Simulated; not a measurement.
# Cd2P2S6, PBE: a self-consistent calculation at fixed positions

Program: an electronic-structure code (development build), plane waves with its own PAW datasets. The cell is a slab in vacuum. It was generated, and needn't be a real material.

## Input

Lengths are in Å, energies in eV and positions fractional. Keys for the starting density, mixing and convergence are left out.

```yaml
crystal:
  lattice:
    - [7.466208, 0.0, 0.0]
    - [0.16648, 6.235459, 0.0]
    - [0.0, 0.0, 13.297019]
  atoms:
    - { symbol: Cd, position: [0.111947, 0.492829, 0.108366] }
    - { symbol: Cd, position: [0.272467, 0.027782, 0.226233] }
    - { symbol: P, position: [0.479917, 0.485776, 0.312463] }
    - { symbol: P, position: [0.866088, 0.992121, 0.046079] }
    - { symbol: S, position: [0.311734, 0.845592, 0.06423] }
    - { symbol: S, position: [0.434709, 0.353662, 0.177356] }
    - { symbol: S, position: [0.557895, 0.806126, 0.307214] }
    - { symbol: S, position: [0.049313, 0.679532, 0.296464] }
    - { symbol: S, position: [0.925032, 0.155449, 0.179337] }
    - { symbol: S, position: [0.808695, 0.691741, 0.049777] }
kpoints:
  mp_grid: { grid: [3, 3, 1], shift: [0.0, 0.0, 0.0] }
magnetization:
  spin_polarized: false
scf:
  occupations: { method: fermi_dirac }
  lower_state_search: "off"
hamiltonian:
  pseudopotentials: { kind: paw }
  xc: pbe
basis:
  ecutwfc: 420
```

## Result

- Free energy: -23430.0123 eV per cell, -2343.0012 eV per atom (its zero depends on the PAW datasets)
- Energy extrapolated to zero smearing: -23429.8399 eV per cell
- Valence electrons: 86
- k-points at the start of the run: 5
- Spin: not polarised

Electrons near each atom are the smooth valence density's integral over a sphere (radii in Å: Cd 1.40, P 1.39, S 1.32). The spheres may overlap, only waves up to 11 Å⁻¹ are summed, and the values aren't ionic charges.

| Atom | Electrons |
|---|---|
| Cd 1 | 18.58 |
| Cd 2 | 18.71 |
| P 3 | 4.65 |
| P 4 | 4.78 |
| S 5 | 5.09 |
| S 6 | 5.46 |
| S 7 | 5.24 |
| S 8 | 4.93 |
| S 9 | 5.29 |
| S 10 | 5.43 |

Long-wave Fourier components of the smooth valence density, as its integral over the cell times exp(-iG·r), in electrons:

| h k l | d, Å | Re | Im |
|---|---|---|---|
| 0 0 1 | 13.297 | 32.8 | -62.5 |
| 1 0 0 | 7.463 | 9.99 | -27.1 |
| 0 0 2 | 6.649 | -19.7 | -30.8 |
| 1 0 1 | 6.508 | -10.2 | -12.0 |
| 1 0 -1 | 6.508 | 38.9 | -5.42 |
| 0 1 0 | 6.236 | 0.23 | 6.09 |
| 0 1 1 | 5.646 | -4.64 | -2.66 |
| 0 1 -1 | 5.646 | -6.00 | 4.64 |
| 1 0 2 | 4.965 | -6.04 | 0.97 |
| 1 0 -2 | 4.965 | 23.5 | 31.7 |
| 1 1 0 | 4.849 | -13.7 | -2.96 |
| 1 -1 0 | 4.724 | -6.00 | -3.44 |
| 1 1 1 | 4.556 | -15.1 | 14.2 |
| 1 1 -1 | 4.556 | -2.44 | -4.17 |

This state isn't known to be the ground state.
